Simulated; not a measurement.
# LiBa2OsO6, PBE: a self-consistent calculation at fixed positions

Program: an electronic-structure code (development build), plane waves with its own PAW datasets. The cell is strained, with displaced atoms. It was generated, and needn't be a real material.

## Input

Lengths are in Å, energies in eV and positions fractional. Keys for the starting density, mixing and convergence are left out.

```yaml
crystal:
  lattice:
    - [-0.077676, 4.170201, 4.12134]
    - [4.036514, 0.008774, 4.03489]
    - [4.113226, 4.160462, -0.067938]
  atoms:
    - { symbol: Li, position: [0.472006, 0.501521, 0.517461] }
    - { symbol: Ba, position: [0.222616, 0.261556, 0.236427] }
    - { symbol: Ba, position: [0.72677, 0.794817, 0.772265] }
    - { symbol: Os, position: [0.020516, 0.976137, 0.02788] }
    - { symbol: O, position: [0.794073, 0.257761, 0.213132] }
    - { symbol: O, position: [0.246787, 0.803386, 0.2292] }
    - { symbol: O, position: [0.225361, 0.762665, 0.763588] }
    - { symbol: O, position: [0.749703, 0.236233, 0.76563] }
    - { symbol: O, position: [0.244048, 0.227723, 0.773918] }
    - { symbol: O, position: [0.78012, 0.746636, 0.229975] }
kpoints:
  mp_grid: { grid: [4, 4, 4], shift: [0.0, 0.5, 0.0] }
magnetization:
  spin_polarized: false
scf:
  occupations: { method: fermi_dirac }
  lower_state_search: "off"
hamiltonian:
  pseudopotentials: { kind: paw }
  xc: pbe
basis:
  ecutwfc: 420
```

## Result

- Free energy: -26897.2613 eV per cell, -2689.7261 eV per atom (its zero depends on the PAW datasets)
- Energy extrapolated to zero smearing: -26897.1695 eV per cell
- Valence electrons: 75
- k-points at the start of the run: 32
- Spin: not polarised

Electrons near each atom are the smooth valence density's integral over a sphere (radii in Å: Li 1.40, Ba 1.40, Os 1.40, O 0.95). The spheres may overlap, only waves up to 11 Å⁻¹ are summed, and the values aren't ionic charges.

| Atom | Electrons |
|---|---|
| Li 1 | 3.03 |
| Ba 2 | 7.41 |
| Ba 3 | 7.40 |
| Os 4 | 15.62 |
| O 5 | 5.64 |
| O 6 | 5.75 |
| O 7 | 5.61 |
| O 8 | 5.56 |
| O 9 | 5.65 |
| O 10 | 5.62 |

Long-wave Fourier components of the smooth valence density, as its integral over the cell times exp(-iG·r), in electrons:

| h k l | d, Å | Re | Im |
|---|---|---|---|
| 1 0 0 | 4.835 | 13.7 | -2.08 |
| 0 0 1 | 4.819 | 15.6 | -1.58 |
| 1 1 1 | 4.713 | 5.82 | -1.60 |
| 0 1 0 | 4.700 | 13.9 | 1.20 |
| 1 0 1 | 4.161 | 12.7 | -5.78 |
| 0 1 1 | 4.112 | 13.5 | 1.09 |
| 1 1 0 | 4.110 | 12.6 | -1.69 |
| 1 0 -1 | 2.963 | 9.04 | 3.81 |
| 2 1 1 | 2.931 | 7.33 | -0.73 |
| 1 -1 0 | 2.925 | 7.72 | -2.45 |
| 1 1 2 | 2.924 | 7.29 | -2.99 |
| 0 1 -1 | 2.917 | 8.08 | 1.14 |
| 1 2 1 | 2.854 | 6.77 | -2.70 |
| 2 0 1 | 2.515 | 6.05 | -3.97 |

This state isn't known to be the ground state.
